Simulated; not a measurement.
# LaGe2, r2SCAN: a self-consistent calculation at fixed positions

Program: an electronic-structure code (development build), plane waves with its own PAW datasets. The cell is a known structure type with other elements put in, at an estimated volume. It was generated, and needn't be a real material.

## Input

Lengths are in Å, energies in eV and positions fractional. Keys for the starting density, mixing and convergence are left out.

```yaml
crystal:
  lattice:
    - [0.0, 3.640676, 0.0]
    - [3.640676, 0.0, 0.0]
    - [1.820338, 1.820338, -4.890788]
  atoms:
    - { symbol: La, position: [0.0, 0.0, 0.0] }
    - { symbol: Ge, position: [0.333, 0.333, 0.334] }
    - { symbol: Ge, position: [0.667, 0.667, 0.666] }
kpoints:
  mp_grid: { grid: [5, 5, 4], shift: [0.0, 0.0, 0.5] }
magnetization:
  spin_polarized: false
scf:
  occupations: { method: gaussian, width: 0.0487 }
  lower_state_search: "off"
hamiltonian:
  pseudopotentials: { kind: paw }
  xc: r2scan
basis:
  ecutwfc: 500
```

## Result

- Free energy: -14870.5435 eV per cell, -4956.8478 eV per atom (its zero depends on the PAW datasets)
- Energy extrapolated to zero smearing: -14870.5410 eV per cell
- Valence electrons: 39
- k-points at the start of the run: 30
- Spin: not polarised

Electrons near each atom are the smooth valence density's integral over a sphere (radii in Å: La 1.40, Ge 1.40). The spheres may overlap, only waves up to 11 Å⁻¹ are summed, and the values aren't ionic charges.

| Atom | Electrons |
|---|---|
| La 1 | 8.46 |
| Ge 2 | 12.95 |
| Ge 3 | 12.95 |

Long-wave Fourier components of the smooth valence density, as its integral over the cell times exp(-iG·r), in electrons:

| h k l | d, Å | Re | Im |
|---|---|---|---|
| 0 0 1 | 4.891 | -4.84 | 0.00 |
| 0 1 0 | 3.412 | -5.46 | 0.00 |
| 0 1 1 | 3.412 | -5.46 | 0.00 |
| 1 0 0 | 3.412 | -5.46 | 0.00 |
| 1 0 1 | 3.412 | -5.46 | 0.00 |
| 1 1 1 | 2.574 | 20.5 | 0.00 |
| 1 -1 0 | 2.574 | 20.5 | 0.00 |
| 0 0 2 | 2.445 | -5.81 | 0.00 |
| 0 1 2 | 2.429 | 19.4 | 0.00 |
| 0 1 -1 | 2.429 | 19.4 | 0.00 |
| 1 0 2 | 2.429 | 19.4 | 0.00 |
| 1 0 -1 | 2.429 | 19.4 | 0.00 |
| 1 1 0 | 2.278 | -5.84 | 0.00 |
| 1 1 2 | 2.278 | -5.84 | 0.00 |

This state isn't known to be the ground state.
